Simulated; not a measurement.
# Ca2C2O6, CAM-B3LYP: a self-consistent calculation at fixed positions

Program: an electronic-structure code (development build), plane waves with its own PAW datasets. The cell is strained, with displaced atoms. It was generated, and needn't be a real material.

## Input

Lengths are in Å, energies in eV and positions fractional. Keys for the starting density, mixing and convergence are left out.

```yaml
crystal:
  lattice:
    - [4.978207, -0.023263, -0.04003]
    - [-2.50925, 4.139979, 0.050685]
    - [-2.542366, 1.428929, 5.534971]
  atoms:
    - { symbol: Ca, position: [0.01682, 0.009112, 0.002931] }
    - { symbol: Ca, position: [0.523366, 0.509541, 0.497333] }
    - { symbol: C, position: [0.272693, 0.765362, 0.752095] }
    - { symbol: C, position: [0.748974, 0.254916, 0.252734] }
    - { symbol: O, position: [0.492581, 0.744515, 0.743732] }
    - { symbol: O, position: [0.26062, 0.008061, 0.772921] }
    - { symbol: O, position: [0.979164, 0.478385, 0.753841] }
    - { symbol: O, position: [0.495309, 0.240202, 0.257156] }
    - { symbol: O, position: [0.766481, 0.004587, 0.271232] }
    - { symbol: O, position: [0.012347, 0.508486, 0.254891] }
kpoints:
  mp_grid: { grid: [3, 3, 2], shift: [0, 0, 0] }
magnetization:
  spin_polarized: false
scf:
  occupations: { method: fermi_dirac }
hamiltonian:
  pseudopotentials: { kind: paw }
  xc: cam_b3lyp
basis:
  ecutwfc: 420
```

## Result

The hybrid ran on the mesh above. Its free energy and density were then corrected to a 5×5×3 mesh, by adding the change that a BLYP run showed between the two meshes.

- Free energy: -7571.3123 eV per cell, -757.1312 eV per atom (its zero depends on the PAW datasets)
- Valence electrons: 64
- k-points at the start of the run: 10
- Spin: not polarised

Electrons near each atom are the smooth valence density's integral over a sphere (radii in Å: Ca 1.40, C 1.06, O 0.95). The spheres may overlap, only waves up to 11 Å⁻¹ are summed, and the values aren't ionic charges.

| Atom | Electrons |
|---|---|
| Ca 1 | 8.65 |
| Ca 2 | 8.66 |
| C 3 | 6.16 |
| C 4 | 6.65 |
| O 5 | 6.18 |
| O 6 | 6.05 |
| O 7 | 5.93 |
| O 8 | 6.12 |
| O 9 | 6.16 |
| O 10 | 6.11 |

Long-wave Fourier components of the smooth valence density, as the integral over the cell of the density times exp(-iG·r), in electrons:

| h k l | d, Å | Re | Im |
|---|---|---|---|
| 0 0 1 | 5.504 | -0.47 | -0.30 |
| 1 -1 -1 | 4.166 | 0.19 | -0.53 |
| 1 0 0 | 4.105 | -0.09 | 0.19 |
| 0 1 0 | 3.991 | 0.29 | -0.87 |
| 1 0 -1 | 3.785 | -0.40 | -1.95 |
| 1 -1 0 | 3.767 | -1.75 | -0.76 |
| 0 1 1 | 3.714 | -0.48 | -0.93 |
| 1 -1 -2 | 3.004 | 23.3 | -0.34 |
| 1 0 1 | 2.950 | 23.1 | -3.69 |
| 0 1 -1 | 2.897 | 22.6 | -0.39 |
| 0 0 2 | 2.752 | -18.6 | 2.97 |
| 1 0 -2 | 2.615 | 0.16 | 0.17 |
| 0 1 2 | 2.597 | 0.81 | 2.18 |
| 1 -1 1 | 2.587 | -0.17 | -1.40 |

This state isn't known to be the ground state.
